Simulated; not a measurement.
# OsTi, a composed functional: a self-consistent calculation at fixed positions

Program: an electronic-structure code (development build), plane waves with its own PAW datasets. The cell matches entry 1537945 of the Crystallography Open Database, at 1.015 times its volume per atom.

## Input

Lengths are in Å, energies in eV and positions fractional. Keys for the starting density, mixing and convergence are left out.

```yaml
crystal:
  lattice:
    - [3.09512868, 0.0, 0.0]
    - [0.0, 3.09512868, 0.0]
    - [0.0, 0.0, 3.09512868]
  atoms:
    - { symbol: Os, position: [0.0, 0.0, 0.0] }
    - { symbol: Ti, position: [0.5, 0.5, 0.5] }
kpoints:
  mp_grid: { grid: [6, 6, 6], shift: [0.5, 0.5, 0.5] }
magnetization:
  spin_polarized: false
scf:
  occupations: { method: fermi_dirac }
  lower_state_search: "off"
hamiltonian:
  pseudopotentials: { kind: paw }
  xc: { exchange: pbe, correlation: pbe }
basis:
  ecutwfc: 420
```

## Result

- Free energy: -13885.6168 eV per cell, -6942.8084 eV per atom (its zero depends on the PAW datasets)
- Energy extrapolated to zero smearing: -13885.6077 eV per cell
- Valence electrons: 28
- k-points at the start of the run: 10
- Spin: not polarised

Electrons near each atom are the smooth valence density's integral over a sphere (radii in Å: Os 1.40, Ti 1.40). The spheres may overlap, only waves up to 11 Å⁻¹ are summed, and the values aren't ionic charges.

| Atom | Electrons |
|---|---|
| Os 1 | 14.97 |
| Ti 2 | 11.30 |

Long-wave Fourier components of the smooth valence density, as its integral over the cell times exp(-iG·r), in electrons:

| h k l | d, Å | Re | Im |
|---|---|---|---|
| 0 0 1 | 3.095 | 1.90 | 0.00 |
| 0 1 0 | 3.095 | 1.90 | 0.00 |
| 1 0 0 | 3.095 | 1.90 | 0.00 |
| 0 1 1 | 2.189 | 11.2 | 0.00 |
| 0 1 -1 | 2.189 | 11.2 | 0.00 |
| 1 0 1 | 2.189 | 11.2 | 0.00 |
| 1 0 -1 | 2.189 | 11.2 | 0.00 |
| 1 1 0 | 2.189 | 11.2 | 0.00 |
| 1 -1 0 | 2.189 | 11.2 | 0.00 |
| 1 1 1 | 1.787 | -0.08 | 0.00 |
| 1 1 -1 | 1.787 | -0.08 | 0.00 |
| 1 -1 1 | 1.787 | -0.08 | 0.00 |
| 1 -1 -1 | 1.787 | -0.08 | 0.00 |
| 0 0 2 | 1.548 | 5.91 | 0.00 |

This state isn't known to be the ground state.
